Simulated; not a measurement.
# Pb2Rb2V4Br2, PBEsol: a self-consistent calculation at fixed positions

Program: an electronic-structure code (development build), plane waves with its own PAW datasets. The cell is a known structure type with other elements put in, at an estimated volume. It was generated, and needn't be a real material.

## Input

Lengths are in Å, energies in eV and positions fractional. Keys for the starting density, mixing and convergence are left out.

```yaml
crystal:
  lattice:
    - [5.087168, 0.0, 0.0]
    - [0.0, 13.729517, 0.0]
    - [-0.184169, 0.0, 4.6217]
  atoms:
    - { symbol: Pb, position: [0.0, 0.0, 0.5] }
    - { symbol: Pb, position: [0.0, 0.5, 0.5] }
    - { symbol: Rb, position: [0.35556, 0.25, 0.48626] }
    - { symbol: Rb, position: [0.64444, 0.75, 0.51374] }
    - { symbol: V, position: [0.99848, 0.14368, 0.00569] }
    - { symbol: V, position: [0.00152, 0.64368, 0.99431] }
    - { symbol: V, position: [0.00152, 0.85632, 0.99431] }
    - { symbol: V, position: [0.99848, 0.35632, 0.00569] }
    - { symbol: Br, position: [0.5, 0.0, 0.5] }
    - { symbol: Br, position: [0.5, 0.5, 0.5] }
kpoints:
  mp_grid: { grid: [4, 2, 4], shift: [0.5, 0.0, 0.5] }
magnetization:
  spin_polarized: false
scf:
  occupations: { method: fermi_dirac, width: 0.0936 }
  lower_state_search: "off"
hamiltonian:
  pseudopotentials: { kind: paw }
  xc: pbesol
basis:
  ecutwfc: 420
```

## Result

- Free energy: -46940.9175 eV per cell, -4694.0917 eV per atom (its zero depends on the PAW datasets)
- Energy extrapolated to zero smearing: -46940.4153 eV per cell
- Valence electrons: 112
- k-points at the start of the run: 16
- Spin: not polarised

Electrons near each atom are the smooth valence density's integral over a sphere (radii in Å: Pb 1.40, Rb 1.40, V 1.40, Br 1.40). The spheres may overlap, only waves up to 11 Å⁻¹ are summed, and the values aren't ionic charges.

| Atom | Electrons |
|---|---|
| Pb 1 | 12.25 |
| Pb 2 | 12.25 |
| Rb 3 | 7.50 |
| Rb 4 | 7.50 |
| V 5 | 11.63 |
| V 6 | 11.63 |
| V 7 | 11.63 |
| V 8 | 11.63 |
| Br 9 | 6.24 |
| Br 10 | 6.24 |

Long-wave Fourier components of the smooth valence density, as its integral over the cell times exp(-iG·r), in electrons:

| h k l | d, Å | Re | Im |
|---|---|---|---|
| 0 2 0 | 6.865 | 10.2 | 0.00 |
| 1 0 0 | 5.083 | 47.1 | 0.00 |
| 1 1 0 | 4.767 | -9.58 | 0.00 |
| 1 -1 0 | 4.767 | 9.58 | 0.00 |
| 0 0 1 | 4.622 | -1.04 | 0.00 |
| 0 1 1 | 4.380 | -2.17 | 0.00 |
| 0 1 -1 | 4.380 | 2.17 | 0.00 |
| 1 2 0 | 4.085 | 8.36 | 0.00 |
| 1 -2 0 | 4.085 | 8.36 | 0.00 |
| 0 2 1 | 3.834 | -25.1 | 0.00 |
| 0 2 -1 | 3.834 | -25.1 | 0.00 |
| 1 0 -1 | 3.489 | 33.2 | 0.00 |
| 0 4 0 | 3.432 | 2.33 | 0.00 |
| 1 3 0 | 3.401 | 7.63 | 0.00 |

This state isn't known to be the ground state.
